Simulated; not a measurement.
# TiSe2Li, r2SCAN: a self-consistent calculation at fixed positions

Program: an electronic-structure code (development build), plane waves with its own PAW datasets. The cell is a known structure type with other elements put in, then strained and with its atoms displaced. It was generated, and needn't be a real material.

## Input

Lengths are in Å, energies in eV and positions fractional. Keys for the starting density, mixing and convergence are left out.

```yaml
crystal:
  lattice:
    - [1.784373, 3.043235, 0.082031]
    - [-1.778869, 3.040057, 0.071464]
    - [0.018904, 0.158536, 6.498997]
  atoms:
    - { symbol: Ti, position: [0.980403, 0.975359, 0.014897] }
    - { symbol: Se, position: [0.349572, 0.320789, 0.30371] }
    - { symbol: Se, position: [0.591496, 0.653471, 0.788304] }
    - { symbol: Li, position: [0.986713, 0.985457, 0.496668] }
kpoints:
  mp_grid: { grid: [6, 6, 3], shift: [0.5, 0.5, 0.0] }
magnetization:
  spin_polarized: false
scf:
  occupations: { method: fermi_dirac }
  lower_state_search: "off"
hamiltonian:
  pseudopotentials: { kind: paw }
  xc: r2scan
basis:
  ecutwfc: 500
```

## Result

- Free energy: -13670.6601 eV per cell, -3417.6650 eV per atom (its zero depends on the PAW datasets)
- Energy extrapolated to zero smearing: -13670.6218 eV per cell
- Valence electrons: 47
- k-points at the start of the run: 54
- Spin: not polarised

Electrons near each atom are the smooth valence density's integral over a sphere (radii in Å: Ti 1.40, Se 1.40, Li 1.40). The spheres may overlap, only waves up to 11 Å⁻¹ are summed, and the values aren't ionic charges.

| Atom | Electrons |
|---|---|
| Ti 1 | 10.86 |
| Se 2 | 15.20 |
| Se 3 | 15.29 |
| Li 4 | 3.03 |

Long-wave Fourier components of the smooth valence density, as the integral over the cell of the density times exp(-iG·r), in electrons:

| h k l | d, Å | Re | Im |
|---|---|---|---|
| 0 0 1 | 6.493 | 6.50 | -0.67 |
| 0 0 2 | 3.246 | -9.75 | 11.3 |
| 1 0 0 | 3.076 | -6.64 | -1.92 |
| 0 1 0 | 3.072 | -1.94 | 0.41 |
| 1 1 0 | 3.039 | 3.95 | 0.99 |
| 1 0 1 | 2.813 | -8.51 | 1.43 |
| 1 1 1 | 2.806 | 25.5 | 0.44 |
| 0 1 1 | 2.799 | -12.1 | 3.86 |
| 0 1 -1 | 2.755 | 21.8 | 8.17 |
| 1 0 -1 | 2.748 | 18.0 | 8.12 |
| 1 1 -1 | 2.701 | -12.1 | -8.14 |
| 1 1 2 | 2.276 | 9.46 | 0.15 |
| 1 0 2 | 2.267 | 19.9 | -5.44 |
| 0 1 2 | 2.254 | 16.0 | -4.78 |

This state isn't known to be the ground state.
